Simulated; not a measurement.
# S8Sb4Cs4Se, RPBE: a self-consistent calculation at fixed positions

Program: an electronic-structure code (development build), plane waves with its own PAW datasets. The cell is a crystal's, with a point defect. It was generated, and needn't be a real material.

## Input

Lengths are in Å, energies in eV and positions fractional. Keys for the starting density, mixing and convergence are left out.

```yaml
crystal:
  lattice:
    - [7.338601, -0.015833, -0.041374]
    - [-0.021944, 10.123398, 0.023823]
    - [-1.635141, 0.021844, 7.889718]
  atoms:
    - { symbol: S, position: [0.422628, 0.255168, 0.294977] }
    - { symbol: S, position: [0.027381, 0.748605, 0.682508] }
    - { symbol: S, position: [0.557653, 0.753341, 0.714489] }
    - { symbol: S, position: [0.976087, 0.249718, 0.298852] }
    - { symbol: Sb, position: [0.160604, 0.18623, 0.08392] }
    - { symbol: Sb, position: [0.339194, 0.644655, 0.892882] }
    - { symbol: Sb, position: [0.838338, 0.842215, 0.899148] }
    - { symbol: Sb, position: [0.636546, 0.338125, 0.118267] }
    - { symbol: S, position: [0.303695, 0.44899, 0.808721] }
    - { symbol: S, position: [0.220536, 0.932699, 0.16665] }
    - { symbol: S, position: [0.700561, 0.573268, 0.211798] }
    - { symbol: S, position: [0.791396, 0.057537, 0.806367] }
    - { symbol: Cs, position: [0.208369, 0.563564, 0.359964] }
    - { symbol: Cs, position: [0.2641, 0.075139, 0.650191] }
    - { symbol: Cs, position: [0.789976, 0.441293, 0.661351] }
    - { symbol: Cs, position: [0.689107, 0.91909, 0.344683] }
    - { symbol: Se, position: [0.694804, 0.161715, 0.953954] }
kpoints:
  mp_grid: { grid: [3, 2, 3], shift: [0.0, 0.5, 0.0] }
magnetization:
  spin_polarized: false
scf:
  occupations: { method: fermi_dirac }
  lower_state_search: "off"
hamiltonian:
  pseudopotentials: { kind: paw }
  xc: rpbe
basis:
  ecutwfc: 420
```

## Result

- Free energy: -61419.5241 eV per cell, -3612.9132 eV per atom (its zero depends on the PAW datasets)
- Energy extrapolated to zero smearing: -61419.5220 eV per cell
- Valence electrons: 160
- k-points at the start of the run: 9
- Spin: not polarised

Electrons near each atom are the smooth valence density's integral over a sphere (radii in Å: S 1.32, Sb 1.40, Cs 1.40, Se 1.40). The spheres may overlap, only waves up to 11 Å⁻¹ are summed, and the values aren't ionic charges.

| Atom | Electrons |
|---|---|
| S 1 | 5.41 |
| S 2 | 5.22 |
| S 3 | 5.34 |
| S 4 | 5.28 |
| Sb 5 | 13.01 |
| Sb 6 | 13.24 |
| Sb 7 | 13.11 |
| Sb 8 | 13.15 |
| S 9 | 5.56 |
| S 10 | 5.16 |
| S 11 | 5.22 |
| S 12 | 6.09 |
| Cs 13 | 6.70 |
| Cs 14 | 6.70 |
| Cs 15 | 6.70 |
| Cs 16 | 6.70 |
| Se 17 | 15.92 |

Long-wave Fourier components of the smooth valence density, as its integral over the cell times exp(-iG·r), in electrons:

| h k l | d, Å | Re | Im |
|---|---|---|---|
| 0 1 0 | 10.123 | 4.44 | -13.4 |
| 0 0 1 | 7.880 | 41.8 | 5.02 |
| 1 0 0 | 7.178 | -6.61 | 11.4 |
| 0 1 1 | 6.232 | -17.5 | -10.3 |
| 0 1 -1 | 6.204 | 33.1 | -17.1 |
| 1 0 -1 | 5.961 | -1.96 | 9.14 |
| 1 -1 0 | 5.864 | 5.85 | 5.96 |
| 1 1 0 | 5.846 | 17.1 | 13.7 |
| 1 -1 -1 | 5.151 | 16.5 | 7.48 |
| 1 1 -1 | 5.123 | 36.0 | 7.72 |
| 0 2 0 | 5.062 | -18.0 | -10.9 |
| 1 0 1 | 4.829 | -10.2 | 12.1 |
| 1 1 1 | 4.359 | 7.75 | 16.1 |
| 1 -1 1 | 4.357 | -8.62 | 2.08 |

This state isn't known to be the ground state.
